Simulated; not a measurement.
# SeCsRb2F6, r2SCAN: a self-consistent calculation at fixed positions

Program: an electronic-structure code (development build), plane waves with its own PAW datasets. The cell is a known structure type with other elements put in, at an estimated volume, with no exact symmetry. It was generated, and needn't be a real material.

## Input

Lengths are in Å, energies in eV and positions fractional. Keys for the starting density, mixing and convergence are left out.

```yaml
crystal:
  lattice:
    - [0.12866505, 4.88971368, 4.7505934]
    - [4.70995698, 0.29387258, 4.58538587]
    - [4.80655188, 4.82110104, 0.19727769]
  atoms:
    - { symbol: Se, position: [0.007278, 0.015828, 0.984435] }
    - { symbol: Cs, position: [0.529273, 0.486949, 0.469541] }
    - { symbol: Rb, position: [0.263207, 0.256934, 0.250305] }
    - { symbol: Rb, position: [0.693163, 0.763057, 0.771827] }
    - { symbol: F, position: [0.753783, 0.246958, 0.222285] }
    - { symbol: F, position: [0.254875, 0.708709, 0.258068] }
    - { symbol: F, position: [0.220792, 0.804121, 0.759964] }
    - { symbol: F, position: [0.820208, 0.190209, 0.769329] }
    - { symbol: F, position: [0.201889, 0.239484, 0.771073] }
    - { symbol: F, position: [0.753406, 0.789102, 0.222832] }
kpoints:
  mp_grid: { grid: [4, 4, 4], shift: [0.5, 0.5, 0.0] }
magnetization:
  spin_polarized: false
scf:
  occupations: { method: gaussian, width: 0.1445 }
  lower_state_search: "off"
hamiltonian:
  pseudopotentials: { kind: paw }
  xc: r2scan
basis:
  ecutwfc: 500
```

## Result

- Free energy: -22581.3549 eV per cell, -2258.1355 eV per atom (its zero depends on the PAW datasets)
- Energy extrapolated to zero smearing: -22581.3218 eV per cell
- Valence electrons: 85
- k-points at the start of the run: 32
- Spin: not polarised

Electrons near each atom are the smooth valence density's integral over a sphere (radii in Å: Se 1.40, Cs 1.40, Rb 1.40, F 0.96). The spheres may overlap, only waves up to 11 Å⁻¹ are summed, and the values aren't ionic charges.

| Atom | Electrons |
|---|---|
| Se 1 | 15.04 |
| Cs 2 | 6.89 |
| Rb 3 | 7.43 |
| Rb 4 | 7.44 |
| F 5 | 6.72 |
| F 6 | 6.71 |
| F 7 | 6.69 |
| F 8 | 6.71 |
| F 9 | 6.71 |
| F 10 | 6.70 |

Long-wave Fourier components of the smooth valence density, as its integral over the cell times exp(-iG·r), in electrons:

| h k l | d, Å | Re | Im |
|---|---|---|---|
| 1 1 1 | 5.612 | 16.4 | -1.17 |
| 1 0 0 | 5.415 | 10.6 | -0.10 |
| 0 0 1 | 5.302 | 12.3 | -0.05 |
| 0 1 0 | 5.161 | 12.6 | -1.98 |
| 1 0 1 | 4.694 | 20.0 | 7.57 |
| 0 1 1 | 4.690 | 19.3 | 6.43 |
| 1 1 0 | 4.559 | 19.7 | -3.84 |
| 2 1 1 | 3.405 | 14.4 | 0.70 |
| 1 1 2 | 3.399 | 13.8 | 2.51 |
| 1 2 1 | 3.276 | 13.2 | 4.18 |
| 1 0 -1 | 3.262 | 12.2 | -4.24 |
| 1 -1 0 | 3.241 | 13.9 | 7.22 |
| 0 1 -1 | 3.150 | 12.8 | -7.98 |
| 2 1 2 | 2.927 | 5.22 | 1.77 |

This state isn't known to be the ground state.
